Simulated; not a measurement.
# V2Cr4C4, a composed functional: a self-consistent calculation at fixed positions

Program: an electronic-structure code (development build), plane waves with its own PAW datasets. The cell is a crystal's, with a point defect. It was generated, and needn't be a real material.

## Input

Lengths are in Å, energies in eV and positions fractional. Keys for the starting density, mixing and convergence are left out.

```yaml
crystal:
  lattice:
    - [2.804166, 0.006856, 0.025461]
    - [1.390932, -4.498549, -0.037491]
    - [-0.062439, -0.075722, -7.01131]
  atoms:
    - { symbol: V, position: [0.19288, 0.701696, 0.915145] }
    - { symbol: Cr, position: [0.91245, 0.29049, 0.421137] }
    - { symbol: Cr, position: [0.900019, 0.320234, 0.107985] }
    - { symbol: Cr, position: [0.165591, 0.701568, 0.593686] }
    - { symbol: Cr, position: [0.348288, 0.188497, 0.79001] }
    - { symbol: V, position: [0.594314, 0.835728, 0.250603] }
    - { symbol: C, position: [0.783838, 0.479846, 0.732819] }
    - { symbol: C, position: [0.255751, 0.467874, 0.254216] }
    - { symbol: C, position: [0.526111, 0.961403, 0.969758] }
    - { symbol: C, position: [0.419263, 0.011327, 0.492371] }
kpoints:
  mp_grid: { grid: [7, 4, 3], shift: [0.0, 0.0, 0.0] }
magnetization:
  spin_polarized: false
scf:
  occupations: { method: fermi_dirac }
  lower_state_search: "off"
hamiltonian:
  pseudopotentials: { kind: paw }
  xc: { exchange: r2scan, correlation: pbesol }
basis:
  ecutwfc: 500
```

## Result

- Free energy: -20393.3047 eV per cell, -2039.3305 eV per atom (its zero depends on the PAW datasets)
- Energy extrapolated to zero smearing: -20393.1926 eV per cell
- Valence electrons: 98
- k-points at the start of the run: 43
- Spin: not polarised

Electrons near each atom are the smooth valence density's integral over a sphere (radii in Å: V 1.40, Cr 1.40, C 1.06). The spheres may overlap, only waves up to 11 Å⁻¹ are summed, and the values aren't ionic charges.

| Atom | Electrons |
|---|---|
| V 1 | 13.62 |
| Cr 2 | 15.04 |
| Cr 3 | 14.76 |
| Cr 4 | 14.50 |
| Cr 5 | 15.11 |
| V 6 | 13.07 |
| C 7 | 4.27 |
| C 8 | 4.41 |
| C 9 | 4.68 |
| C 10 | 4.37 |

Long-wave Fourier components of the smooth valence density, as its integral over the cell times exp(-iG·r), in electrons:

| h k l | d, Å | Re | Im |
|---|---|---|---|
| 0 0 1 | 7.009 | 0.83 | 0.09 |
| 0 1 0 | 4.501 | -4.69 | -2.77 |
| 0 1 1 | 3.826 | -3.67 | -0.26 |
| 0 1 -1 | 3.750 | 4.13 | -0.78 |
| 0 0 2 | 3.505 | -2.27 | 3.09 |
| 0 1 2 | 2.795 | 1.66 | 7.44 |
| 0 1 -2 | 2.736 | -7.04 | -3.31 |
| 1 0 0 | 2.680 | 6.67 | -8.76 |
| 1 1 0 | 2.674 | -3.99 | -8.18 |
| 1 0 -1 | 2.524 | -23.0 | 1.91 |
| 1 1 -1 | 2.507 | 12.9 | -1.80 |
| 1 1 1 | 2.489 | -18.3 | 3.24 |
| 1 0 1 | 2.484 | 15.3 | -2.92 |
| 0 0 3 | 2.336 | -7.67 | 1.62 |

This state isn't known to be the ground state.
